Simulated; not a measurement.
# Re2O4, PBE +U with spin-orbit coupling: a self-consistent calculation at fixed positions

Program: an electronic-structure code (development build), plane waves with its own PAW datasets. The cell is a known structure type with other elements put in, at an estimated volume. It was generated, and needn't be a real material.

## Input

Lengths are in Å, energies in eV and positions fractional. Keys for the starting density, mixing and convergence are left out.

```yaml
crystal:
  lattice:
    - [4.66921666, 0.0, 0.0]
    - [0.0, 4.66921666, 0.0]
    - [0.0, 0.0, 3.0693174]
  atoms:
    - { symbol: Re, position: [0.0, 0.0, 0.0] }
    - { symbol: Re, position: [0.5, 0.5, 0.5] }
    - { symbol: O, position: [0.304, 0.304, 0.0] }
    - { symbol: O, position: [0.696, 0.696, 0.0] }
    - { symbol: O, position: [0.804, 0.196, 0.5] }
    - { symbol: O, position: [0.196, 0.804, 0.5] }
kpoints:
  mp_grid: { grid: [4, 4, 6], shift: [0.0, 0.0, 0.0] }
magnetization:
  noncollinear: true
  spin_orbit: true
scf:
  occupations: { method: gaussian, width: 0.0505 }
hamiltonian:
  pseudopotentials: { kind: paw_fr }
  xc: pbe
  hubbard:
    projectors: all-electron-ortho-atomic
    sites: [{ species: Re, l: d, u_eff: 1.74 }]
basis:
  ecutwfc: 420
```

## Result

- Free energy: -24053.1724 eV per cell, -4008.8621 eV per atom (its zero depends on the PAW datasets)
- Energy extrapolated to zero smearing: -24053.1648 eV per cell
- Valence electrons: 54
- k-points at the start of the run: 24
- Spin: spinor wavefunctions, with every site's spin moment under 0.01 μB

Electrons near each atom are the smooth valence density's integral over a sphere (radii in Å: Re 1.40, O 0.95). The spheres may overlap, only waves up to 11 Å⁻¹ are summed, and the values aren't ionic charges.

| Atom | Electrons |
|---|---|
| Re 1 | 14.15 |
| Re 2 | 14.15 |
| O 3 | 5.80 |
| O 4 | 5.80 |
| O 5 | 5.80 |
| O 6 | 5.80 |

Eigenvalues of the Hubbard occupation matrices (spin and orbital together):

- Re 1 5d: 0.33 0.33 0.35 0.35 0.36 0.36 0.72 0.72 0.81 0.81
- Re 2 5d: 0.33 0.33 0.35 0.35 0.36 0.36 0.72 0.72 0.81 0.81

Long-wave Fourier components of the smooth valence density, as its integral over the cell times exp(-iG·r), in electrons:

| h k l | d, Å | Re | Im |
|---|---|---|---|
| 1 1 0 | 3.302 | 19.8 | 0.00 |
| 1 -1 0 | 3.302 | 19.8 | 0.00 |
| 0 1 1 | 2.565 | 8.34 | 0.00 |
| 0 1 -1 | 2.565 | 8.34 | 0.00 |
| 1 0 1 | 2.565 | 8.34 | 0.00 |
| 1 0 -1 | 2.565 | 8.34 | 0.00 |
| 0 2 0 | 2.335 | 0.69 | 0.00 |
| 2 0 0 | 2.335 | 0.69 | 0.00 |
| 1 1 1 | 2.248 | -12.3 | 0.00 |
| 1 1 -1 | 2.248 | -12.3 | 0.00 |
| 1 -1 1 | 2.248 | 12.3 | 0.00 |
| 1 -1 -1 | 2.248 | 12.3 | 0.00 |
| 1 2 0 | 2.088 | 7.60 | 0.00 |
| 1 -2 0 | 2.088 | -7.60 | 0.00 |

A later search on this cell and these settings reached a state 137 meV per atom lower, so the state above isn't the ground state.
